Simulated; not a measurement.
# PS, a composed functional: a self-consistent calculation at fixed positions

Program: an electronic-structure code (development build), plane waves with its own PAW datasets. The cell is a known structure type with other elements put in, at an estimated volume. It was generated, and needn't be a real material.

## Input

Lengths are in Å, energies in eV and positions fractional. Keys for the starting density, mixing and convergence are left out.

```yaml
crystal:
  lattice:
    - [0.0, 2.668343, 2.668343]
    - [2.668343, 0.0, 2.668343]
    - [2.668343, 2.668343, 0.0]
  atoms:
    - { symbol: P, position: [0.0, 0.0, 0.0] }
    - { symbol: S, position: [0.5, 0.5, 0.5] }
kpoints:
  mp_grid: { grid: [6, 6, 6], shift: [0.0, 0.0, 0.0] }
magnetization:
  spin_polarized: false
scf:
  occupations: { method: methfessel_paxton, width: 0.0907 }
  lower_state_search: "off"
hamiltonian:
  pseudopotentials: { kind: paw }
  xc: { exchange: { rpbe: 0.88, slater: 0.12 }, correlation: lda }
basis:
  ecutwfc: 420
```

## Result

- Free energy: -1683.2464 eV per cell, -841.6232 eV per atom (its zero depends on the PAW datasets)
- Energy extrapolated to zero smearing: -1683.2466 eV per cell
- Valence electrons: 11
- k-points at the start of the run: 16
- Spin: not polarised

Electrons near each atom are the smooth valence density's integral over a sphere (radii in Å: P 1.39, S 1.32). The spheres may overlap, only waves up to 11 Å⁻¹ are summed, and the values aren't ionic charges.

| Atom | Electrons |
|---|---|
| P 1 | 4.09 |
| S 2 | 5.15 |

Long-wave Fourier components of the smooth valence density, as its integral over the cell times exp(-iG·r), in electrons:

| h k l | d, Å | Re | Im |
|---|---|---|---|
| 0 0 1 | 3.081 | -0.90 | 0.00 |
| 0 1 0 | 3.081 | -0.90 | 0.00 |
| 1 0 0 | 3.081 | -0.90 | 0.00 |
| 1 1 1 | 3.081 | -0.90 | 0.00 |
| 0 1 1 | 2.668 | 3.32 | 0.00 |
| 1 0 1 | 2.668 | 3.32 | 0.00 |
| 1 1 0 | 2.668 | 3.32 | 0.00 |
| 0 1 -1 | 1.887 | 0.74 | 0.00 |
| 1 0 -1 | 1.887 | 0.74 | 0.00 |
| 1 1 2 | 1.887 | 0.74 | 0.00 |
| 1 2 1 | 1.887 | 0.74 | 0.00 |
| 1 -1 0 | 1.887 | 0.74 | 0.00 |
| 2 1 1 | 1.887 | 0.74 | 0.00 |
| 1 2 2 | 1.609 | -0.21 | 0.00 |

This state isn't known to be the ground state.
